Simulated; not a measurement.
# PbLaAg2, r2SCAN: a self-consistent calculation at fixed positions

Program: an electronic-structure code (development build), plane waves with its own PAW datasets. The cell is a known structure type with other elements put in, then strained and with its atoms displaced. It was generated, and needn't be a real material.

## Input

Lengths are in Å, energies in eV and positions fractional. Keys for the starting density, mixing and convergence are left out.

```yaml
crystal:
  lattice:
    - [0.003133, 3.623838, 3.64067]
    - [3.646871, -0.013157, 3.65696]
    - [3.636948, 3.630205, -0.003235]
  atoms:
    - { symbol: Pb, position: [0.950965, 0.966008, 0.003747] }
    - { symbol: La, position: [0.491329, 0.447074, 0.601144] }
    - { symbol: Ag, position: [0.245178, 0.235277, 0.267591] }
    - { symbol: Ag, position: [0.733651, 0.766685, 0.741114] }
kpoints:
  mp_grid: { grid: [4, 4, 4], shift: [0.5, 0.5, 0.0] }
magnetization:
  spin_polarized: false
scf:
  occupations: { method: fermi_dirac }
  lower_state_search: "off"
hamiltonian:
  pseudopotentials: { kind: paw }
  xc: r2scan
basis:
  ecutwfc: 500
```

## Result

- Free energy: -33394.0917 eV per cell, -8348.5229 eV per atom (its zero depends on the PAW datasets)
- Energy extrapolated to zero smearing: -33394.0652 eV per cell
- Valence electrons: 63
- k-points at the start of the run: 32
- Spin: not polarised

Electrons near each atom are the smooth valence density's integral over a sphere (radii in Å: Pb 1.40, La 1.40, Ag 1.40). The spheres may overlap, only waves up to 11 Å⁻¹ are summed, and the values aren't ionic charges.

| Atom | Electrons |
|---|---|
| Pb 1 | 12.12 |
| La 2 | 8.28 |
| Ag 3 | 18.13 |
| Ag 4 | 18.15 |

Long-wave Fourier components of the smooth valence density, as its integral over the cell times exp(-iG·r), in electrons:

| h k l | d, Å | Re | Im |
|---|---|---|---|
| 0 1 0 | 4.220 | 6.85 | 0.04 |
| 0 0 1 | 4.205 | 2.43 | 3.54 |
| 1 1 1 | 4.200 | 3.33 | 6.30 |
| 1 0 0 | 4.195 | 2.16 | 2.60 |
| 1 1 0 | 3.650 | -15.8 | 4.77 |
| 0 1 1 | 3.640 | -14.7 | 1.04 |
| 1 0 1 | 3.634 | -15.4 | -1.57 |
| 1 2 1 | 2.582 | 29.9 | 4.91 |
| 0 1 -1 | 2.582 | 29.7 | 4.29 |
| 1 -1 0 | 2.574 | 31.0 | 1.42 |
| 1 0 -1 | 2.573 | 30.3 | 5.95 |
| 1 1 2 | 2.569 | 29.5 | 0.76 |
| 2 1 1 | 2.568 | 29.2 | 6.13 |
| 1 2 0 | 2.205 | -0.80 | 1.87 |

This state isn't known to be the ground state.
